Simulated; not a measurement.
# Ga4Ti2Er, PBE +U: a self-consistent calculation at fixed positions

Program: an electronic-structure code (development build), plane waves with its own PAW datasets. The cell matches entry 1524446 of the Crystallography Open Database, at 1.002 times its volume per atom.

## Input

Lengths are in Å, energies in eV and positions fractional. Keys for the starting density, mixing and convergence are left out.

```yaml
crystal:
  lattice:
    - [-3.35465333, 3.35465333, 2.7363486]
    - [3.35465333, -3.35465333, 2.7363486]
    - [3.35465333, 3.35465333, -2.7363486]
  atoms:
    - { symbol: Ga, position: [0.3, 0.3, 0.6], spin: 0.0 }
    - { symbol: Ga, position: [0.3, 0.7, 0.0], spin: 0.0 }
    - { symbol: Ga, position: [0.7, 0.7, 0.4], spin: 0.0 }
    - { symbol: Ga, position: [0.7, 0.3, 0.0], spin: 0.0 }
    - { symbol: Ti, position: [0.75, 0.25, 0.5], spin: 1.0 }
    - { symbol: Ti, position: [0.25, 0.75, 0.5], spin: -1.0 }
    - { symbol: Er, position: [0.0, 0.0, 0.0], spin: 3.0 }
kpoints:
  mp_grid: { grid: [4, 4, 4], shift: [0.5, 0.5, 0.5] }
magnetization:
  spin_polarized: true
scf:
  occupations: { method: fermi_dirac }
hamiltonian:
  pseudopotentials: { kind: paw }
  xc: pbe
  hubbard:
    projectors: all-electron-ortho-atomic
    sites:
      - { species: Er, l: f, u_eff: 3.91 }
      - { species: Ti, l: d, u_eff: 6.49 }
basis:
  ecutwfc: 420
```

## Result

- Free energy: -32211.6913 eV per cell, -4601.6702 eV per atom (its zero depends on the PAW datasets)
- Energy extrapolated to zero smearing: -32211.6365 eV per cell
- Valence electrons: 98
- k-points at the start of the run: 32 (the crystal's symmetry wasn't imposed)
- Spin: collinear
- Total spin moment of the cell: about 2.9 μB

Electrons near each atom are the smooth valence density's integral over a sphere (radii in Å: Ga 1.40, Ti 1.40, Er 1.40). The spheres may overlap, only waves up to 11 Å⁻¹ are summed, and the values aren't ionic charges. The spin moments are the program's own, from other spheres that don't overlap.

| Atom | Electrons | Spin moment, μB |
|---|---|---|
| Ga 1 | 12.25 | 0.00 |
| Ga 2 | 12.25 | 0.00 |
| Ga 3 | 12.25 | 0.00 |
| Ga 4 | 12.25 | 0.00 |
| Ti 5 | 10.88 | 1.48 |
| Ti 6 | 10.88 | -1.49 |
| Er 7 | 19.87 | 2.82 |

Long-wave Fourier components of the smooth valence density, as its integral over the cell times exp(-iG·r), in electrons:

| h k l | d, Å | Re | Im |
|---|---|---|---|
| 0 0 1 | 4.744 | 3.12 | 0.00 |
| 1 -1 0 | 4.744 | 3.12 | 0.00 |
| 0 1 0 | 4.241 | 4.20 | 0.00 |
| 0 1 -1 | 4.241 | 4.20 | 0.00 |
| 1 0 0 | 4.241 | 4.20 | 0.00 |
| 1 0 -1 | 4.241 | 4.20 | 0.00 |
| 1 -1 1 | 3.355 | -0.03 | 0.00 |
| 1 -1 -1 | 3.355 | -0.03 | 0.00 |
| 1 1 -1 | 2.736 | 34.7 | 0.00 |
| 0 1 1 | 2.631 | 21.5 | 0.00 |
| 0 1 -2 | 2.631 | 21.5 | 0.00 |
| 1 0 1 | 2.631 | 21.5 | 0.00 |
| 1 0 -2 | 2.631 | 21.5 | 0.00 |
| 1 -2 0 | 2.631 | 21.5 | 0.00 |

This state isn't known to be the ground state. An open f shell has many self-consistent states, and a run often ends in a higher one.
